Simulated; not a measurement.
# As4Th2, PBEsol: a self-consistent calculation at fixed positions

Program: an electronic-structure code (development build), plane waves with its own PAW datasets. The cell is strained, with displaced atoms. It was generated, and needn't be a real material.

## Input

Lengths are in Å, energies in eV and positions fractional. Keys for the starting density, mixing and convergence are left out.

```yaml
crystal:
  lattice:
    - [4.038615, -0.012013, -1.1e-05]
    - [-0.012013, 4.014, 0.027874]
    - [-2.3e-05, 0.058497, 8.377296]
  atoms:
    - { symbol: As, position: [0.979003, 0.043263, 0.98905] }
    - { symbol: As, position: [0.517519, 0.475141, 0.013872] }
    - { symbol: As, position: [0.515986, 0.998179, 0.6459] }
    - { symbol: As, position: [0.989087, 0.486012, 0.36667] }
    - { symbol: Th, position: [0.521688, 0.980235, 0.284078] }
    - { symbol: Th, position: [0.995535, 0.492687, 0.710655] }
kpoints:
  mp_grid: { grid: [5, 5, 2], shift: [0.0, 0.0, 0.0] }
magnetization:
  spin_polarized: false
scf:
  occupations: { method: fermi_dirac }
  lower_state_search: "off"
hamiltonian:
  pseudopotentials: { kind: paw }
  xc: pbesol
basis:
  ecutwfc: 420
```

## Result

- Free energy: -45370.3558 eV per cell, -7561.7260 eV per atom (its zero depends on the PAW datasets)
- Energy extrapolated to zero smearing: -45370.3229 eV per cell
- Valence electrons: 84
- k-points at the start of the run: 26
- Spin: not polarised

Electrons near each atom are the smooth valence density's integral over a sphere (radii in Å: As 1.40, Th 1.40). The spheres may overlap, only waves up to 11 Å⁻¹ are summed, and the values aren't ionic charges.

| Atom | Electrons |
|---|---|
| As 1 | 14.06 |
| As 2 | 14.06 |
| As 3 | 14.34 |
| As 4 | 14.35 |
| Th 5 | 8.62 |
| Th 6 | 8.64 |

Long-wave Fourier components of the smooth valence density, as its integral over the cell times exp(-iG·r), in electrons:

| h k l | d, Å | Re | Im |
|---|---|---|---|
| 0 0 1 | 8.377 | 5.35 | 0.38 |
| 0 0 2 | 4.188 | 7.61 | -0.49 |
| 1 0 0 | 4.039 | 0.07 | 5.90 |
| 0 1 0 | 4.014 | -0.30 | -5.42 |
| 0 1 1 | 3.639 | 0.70 | 4.50 |
| 1 0 1 | 3.638 | -0.66 | -3.98 |
| 1 0 -1 | 3.638 | -1.17 | 6.56 |
| 0 1 -1 | 3.600 | 0.48 | -13.0 |
| 0 1 2 | 2.918 | -0.99 | -17.6 |
| 1 0 2 | 2.907 | 1.77 | 20.7 |
| 1 0 -2 | 2.907 | 1.48 | -17.8 |
| 0 1 -2 | 2.878 | -2.61 | 8.94 |
| 1 -1 0 | 2.855 | -7.82 | 3.49 |
| 1 1 0 | 2.838 | -6.75 | -1.77 |

This state isn't known to be the ground state.
